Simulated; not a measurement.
# Hg4S4Cl4Cu4, r2SCAN: a self-consistent calculation at fixed positions

Program: an electronic-structure code (development build), plane waves with its own PAW datasets. The cell is disordered. It was generated, and needn't be a real material.

## Input

Lengths are in Å, energies in eV and positions fractional. Keys for the starting density, mixing and convergence are left out.

```yaml
crystal:
  lattice:
    - [7.656525, 0.061621, 0.89165]
    - [0.015842, 7.83995, 0.338383]
    - [-0.780838, -0.46015, 6.654169]
  atoms:
    - { symbol: Hg, position: [0.580776, 0.384126, 0.611315] }
    - { symbol: Hg, position: [0.868725, 0.681366, 0.611402] }
    - { symbol: S, position: [0.406477, 0.832082, 0.205404] }
    - { symbol: S, position: [0.901987, 0.357791, 0.37225] }
    - { symbol: S, position: [0.247755, 0.567614, 0.40092] }
    - { symbol: S, position: [0.118034, 0.804071, 0.952319] }
    - { symbol: Hg, position: [0.62057, 0.093112, 0.01097] }
    - { symbol: Hg, position: [0.985975, 0.066058, 0.66704] }
    - { symbol: Cl, position: [0.404808, 0.704103, 0.737164] }
    - { symbol: Cl, position: [0.065177, 0.118579, 0.128988] }
    - { symbol: Cl, position: [0.364548, 0.200342, 0.318516] }
    - { symbol: Cl, position: [0.223506, 0.405372, 0.759171] }
    - { symbol: Cu, position: [0.595629, 0.98169, 0.554059] }
    - { symbol: Cu, position: [0.783881, 0.746162, 0.157969] }
    - { symbol: Cu, position: [0.876824, 0.3964, 0.935121] }
    - { symbol: Cu, position: [0.488954, 0.47637, 0.0678] }
kpoints:
  mp_grid: { grid: [3, 3, 3], shift: [0.5, 0.5, 0.0] }
magnetization:
  spin_polarized: false
scf:
  occupations: { method: fermi_dirac }
  lower_state_search: "off"
hamiltonian:
  pseudopotentials: { kind: paw }
  xc: r2scan
basis:
  ecutwfc: 500
```

## Result

- Free energy: -89784.0209 eV per cell, -5611.5013 eV per atom (its zero depends on the PAW datasets)
- Energy extrapolated to zero smearing: -89783.8637 eV per cell
- Valence electrons: 208
- k-points at the start of the run: 14
- Spin: not polarised

Electrons near each atom are the smooth valence density's integral over a sphere (radii in Å: Hg 1.40, S 1.32, Cl 1.28, Cu 1.40). The spheres may overlap, only waves up to 11 Å⁻¹ are summed, and the values aren't ionic charges.

| Atom | Electrons |
|---|---|
| Hg 1 | 18.41 |
| Hg 2 | 18.43 |
| S 3 | 4.89 |
| S 4 | 4.91 |
| S 5 | 4.83 |
| S 6 | 4.87 |
| Hg 7 | 18.45 |
| Hg 8 | 18.40 |
| Cl 9 | 6.10 |
| Cl 10 | 6.06 |
| Cl 11 | 6.11 |
| Cl 12 | 6.12 |
| Cu 13 | 17.84 |
| Cu 14 | 17.86 |
| Cu 15 | 17.89 |
| Cu 16 | 17.84 |

Long-wave Fourier components of the smooth valence density, as the integral over the cell of the density times exp(-iG·r), in electrons:

| h k l | d, Å | Re | Im |
|---|---|---|---|
| 0 1 0 | 7.844 | -8.17 | -6.79 |
| 1 0 0 | 7.708 | -13.4 | 50.2 |
| 0 0 1 | 6.713 | 7.12 | 20.4 |
| 1 1 0 | 5.539 | -1.59 | 12.9 |
| 1 -1 0 | 5.457 | 10.7 | -6.01 |
| 0 1 -1 | 5.167 | -24.2 | -7.69 |
| 1 0 -1 | 5.065 | 5.10 | -11.7 |
| 1 0 1 | 5.060 | -9.14 | 18.6 |
| 0 1 1 | 5.036 | -3.04 | -8.72 |
| 1 1 -1 | 4.313 | 10.2 | -26.4 |
| 1 -1 1 | 4.271 | -6.83 | -7.05 |
| 1 1 1 | 4.233 | 12.1 | 8.60 |
| 1 -1 -1 | 4.199 | -5.62 | 11.3 |
| 0 2 0 | 3.922 | 18.3 | 2.40 |

This state isn't known to be the ground state.
